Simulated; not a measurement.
# Ir2Ba2O6, a composed functional: a self-consistent calculation at fixed positions

Program: an electronic-structure code (development build), plane waves with its own PAW datasets. The cell is strained, with displaced atoms. It was generated, and needn't be a real material.

## Input

Lengths are in Å, energies in eV and positions fractional. Keys for the starting density, mixing and convergence are left out.

```yaml
crystal:
  lattice:
    - [4.185494, -0.060752, -4.119511]
    - [-0.029268, 4.185463, 0.031484]
    - [4.237503, 0.002216, 4.17152]
  atoms:
    - { symbol: Ir, position: [0.002713, 0.967486, 0.03512] }
    - { symbol: Ir, position: [0.487905, 0.99495, 0.484969] }
    - { symbol: Ba, position: [0.02367, 0.51469, 0.478329] }
    - { symbol: Ba, position: [0.466671, 0.534613, 0.01092] }
    - { symbol: O, position: [0.229141, 0.968097, 0.253604] }
    - { symbol: O, position: [0.746714, 0.981122, 0.751152] }
    - { symbol: O, position: [0.966557, 0.422212, 0.005753] }
    - { symbol: O, position: [0.486085, 0.49108, 0.484017] }
    - { symbol: O, position: [0.280288, 0.017921, 0.750686] }
    - { symbol: O, position: [0.767429, 0.983288, 0.262315] }
kpoints:
  mp_grid: { grid: [3, 4, 3], shift: [0.0, 0.5, 0.0] }
magnetization:
  spin_polarized: false
scf:
  occupations: { method: cold, width: 0.0987 }
  lower_state_search: "off"
hamiltonian:
  pseudopotentials: { kind: paw }
  xc: { exchange: { slater: 0.86, rpw86: 0.14 }, correlation: pbe }
basis:
  ecutwfc: 420
```

## Result

- Free energy: -38086.4378 eV per cell, -3808.6438 eV per atom (its zero depends on the PAW datasets)
- Energy extrapolated to zero smearing: -38086.4362 eV per cell
- Valence electrons: 90
- k-points at the start of the run: 18
- Spin: not polarised

Electrons near each atom are the smooth valence density's integral over a sphere (radii in Å: Ir 1.40, Ba 1.40, O 0.95). The spheres may overlap, only waves up to 11 Å⁻¹ are summed, and the values aren't ionic charges.

| Atom | Electrons |
|---|---|
| Ir 1 | 16.31 |
| Ir 2 | 16.00 |
| Ba 3 | 7.37 |
| Ba 4 | 7.35 |
| O 5 | 5.71 |
| O 6 | 5.45 |
| O 7 | 5.57 |
| O 8 | 5.56 |
| O 9 | 5.54 |
| O 10 | 5.62 |

Long-wave Fourier components of the smooth valence density, as its integral over the cell times exp(-iG·r), in electrons:

| h k l | d, Å | Re | Im |
|---|---|---|---|
| 0 0 1 | 5.946 | -0.73 | -6.63 |
| 1 0 0 | 5.871 | 0.19 | -3.05 |
| 1 0 1 | 4.211 | 23.4 | -2.25 |
| 0 1 0 | 4.185 | 24.5 | 3.52 |
| 1 0 -1 | 4.145 | 24.3 | 5.55 |
| 1 -1 0 | 3.441 | 0.33 | 0.50 |
| 0 1 1 | 3.424 | 1.70 | -1.42 |
| 0 1 -1 | 3.421 | -2.25 | 2.04 |
| 1 1 0 | 3.375 | 0.56 | -0.13 |
| 1 -1 1 | 2.989 | 16.1 | -1.34 |
| 0 0 2 | 2.973 | 15.8 | -0.30 |
| 1 -1 -1 | 2.968 | 16.8 | 2.12 |
| 1 1 1 | 2.948 | 17.8 | -6.36 |
| 2 0 0 | 2.936 | 16.4 | 5.30 |

This state isn't known to be the ground state.
